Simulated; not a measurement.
# Cl5HfTe4, PBE: a self-consistent calculation at fixed positions

Program: an electronic-structure code (development build), plane waves with its own PAW datasets. The cell is a crystal's, with a point defect. It was generated, and needn't be a real material.

## Input

Lengths are in Å, energies in eV and positions fractional. Keys for the starting density, mixing and convergence are left out.

```yaml
crystal:
  lattice:
    - [6.831895, 0.03679, -0.014864]
    - [0.668531, 6.846542, -0.025831]
    - [1.955827, 2.007016, 7.233474]
  atoms:
    - { symbol: Cl, position: [0.12272, 0.64487, 0.110308] }
    - { symbol: Cl, position: [0.883183, 0.356335, 0.890707] }
    - { symbol: Hf, position: [0.998819, 0.995872, 0.001413] }
    - { symbol: Cl, position: [0.215758, 0.024974, 0.691975] }
    - { symbol: Cl, position: [0.782398, 0.981154, 0.303601] }
    - { symbol: Cl, position: [0.725649, 0.872016, 0.915273] }
    - { symbol: Te, position: [0.503656, 0.419843, 0.292173] }
    - { symbol: Te, position: [0.500796, 0.57854, 0.712275] }
    - { symbol: Te, position: [0.280946, 0.685066, 0.465642] }
    - { symbol: Te, position: [0.723448, 0.325035, 0.542321] }
kpoints:
  mp_grid: { grid: [3, 3, 3], shift: [0.0, 0.0, 0.5] }
magnetization:
  spin_polarized: false
scf:
  occupations: { method: fermi_dirac }
  lower_state_search: "off"
hamiltonian:
  pseudopotentials: { kind: paw }
  xc: pbe
basis:
  ecutwfc: 420
```

## Result

- Free energy: -49046.7829 eV per cell, -4904.6783 eV per atom (its zero depends on the PAW datasets)
- Energy extrapolated to zero smearing: -49046.7187 eV per cell
- Valence electrons: 125
- k-points at the start of the run: 14
- Spin: not polarised

Electrons near each atom are the smooth valence density's integral over a sphere (radii in Å: Cl 1.28, Hf 1.40, Te 1.40). The spheres may overlap, only waves up to 11 Å⁻¹ are summed, and the values aren't ionic charges.

| Atom | Electrons |
|---|---|
| Cl 1 | 6.22 |
| Cl 2 | 6.21 |
| Hf 3 | 23.86 |
| Cl 4 | 6.23 |
| Cl 5 | 6.24 |
| Cl 6 | 6.20 |
| Te 7 | 14.08 |
| Te 8 | 14.12 |
| Te 9 | 14.09 |
| Te 10 | 14.10 |

Long-wave Fourier components of the smooth valence density, as its integral over the cell times exp(-iG·r), in electrons:

| h k l | d, Å | Re | Im |
|---|---|---|---|
| 0 0 1 | 7.245 | -0.50 | 3.72 |
| 1 0 0 | 6.608 | 0.80 | 6.66 |
| 0 1 0 | 6.603 | -4.46 | 5.12 |
| 0 1 1 | 5.678 | 32.0 | 5.27 |
| 1 0 1 | 5.572 | 35.4 | 4.67 |
| 1 1 1 | 4.847 | 17.5 | 2.34 |
| 1 1 0 | 4.755 | 64.7 | 2.67 |
| 1 -1 0 | 4.591 | 19.0 | 3.33 |
| 1 0 -1 | 4.398 | 38.3 | 5.22 |
| 0 1 -1 | 4.345 | 31.9 | 2.53 |
| 1 -1 -1 | 3.914 | 29.0 | 2.18 |
| 1 -1 1 | 3.843 | 24.6 | 4.96 |
| 0 0 2 | 3.622 | 16.4 | 2.93 |
| 0 1 2 | 3.599 | 20.5 | 5.20 |

This state isn't known to be the ground state.
